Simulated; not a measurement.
# Bi2CaAl2, PBE with spin-orbit coupling: a self-consistent calculation at fixed positions

Program: an electronic-structure code (development build), plane waves with its own PAW datasets. The cell is a known structure type with other elements put in, at an estimated volume. It was generated, and needn't be a real material.

## Input

Lengths are in Å, energies in eV and positions fractional. Keys for the starting density, mixing and convergence are left out.

```yaml
crystal:
  lattice:
    - [0.0, 4.631834, 0.0]
    - [4.631834, 0.0, 0.0]
    - [2.315917, 2.315917, -5.963026]
  atoms:
    - { symbol: Bi, position: [0.38767, 0.38767, 0.22466] }
    - { symbol: Bi, position: [0.61233, 0.61233, 0.77534] }
    - { symbol: Ca, position: [0.0, 0.0, 0.0] }
    - { symbol: Al, position: [0.75, 0.25, 0.5] }
    - { symbol: Al, position: [0.25, 0.75, 0.5] }
kpoints:
  mp_grid: { grid: [4, 4, 3], shift: [0.5, 0.5, 0.0] }
magnetization:
  noncollinear: true
  spin_orbit: true
scf:
  occupations: { method: fermi_dirac, width: 0.065 }
hamiltonian:
  pseudopotentials: { kind: paw_fr }
  xc: pbe
basis:
  ecutwfc: 420
```

## Result

- Free energy: -27767.1677 eV per cell, -5553.4335 eV per atom (its zero depends on the PAW datasets)
- Energy extrapolated to zero smearing: -27767.1442 eV per cell
- Valence electrons: 46
- k-points at the start of the run: 16
- Spin: spinor wavefunctions, with every site's spin moment under 0.01 μB

Electrons near each atom are the smooth valence density's integral over a sphere (radii in Å: Bi 1.40, Ca 1.40, Al 1.40). The spheres may overlap, only waves up to 11 Å⁻¹ are summed, and the values aren't ionic charges.

| Atom | Electrons |
|---|---|
| Bi 1 | 13.14 |
| Bi 2 | 13.14 |
| Ca 3 | 8.36 |
| Al 4 | 1.99 |
| Al 5 | 1.99 |

Long-wave Fourier components of the smooth valence density, as its integral over the cell times exp(-iG·r), in electrons:

| h k l | d, Å | Re | Im |
|---|---|---|---|
| 0 0 1 | 5.963 | 8.11 | 0.00 |
| 0 1 0 | 4.318 | -9.23 | 0.00 |
| 0 1 1 | 4.318 | -9.23 | 0.00 |
| 1 0 0 | 4.318 | -9.23 | 0.00 |
| 1 0 1 | 4.318 | -9.23 | 0.00 |
| 1 1 1 | 3.275 | 21.9 | 0.00 |
| 1 -1 0 | 3.275 | 21.9 | 0.00 |
| 0 1 2 | 3.017 | 13.8 | 0.00 |
| 0 1 -1 | 3.017 | 13.8 | 0.00 |
| 1 0 2 | 3.017 | 13.8 | 0.00 |
| 1 0 -1 | 3.017 | 13.8 | 0.00 |
| 0 0 2 | 2.982 | -8.60 | 0.00 |
| 1 1 0 | 2.871 | 8.51 | 0.00 |
| 1 1 2 | 2.871 | 8.49 | 0.00 |

This state isn't known to be the ground state.
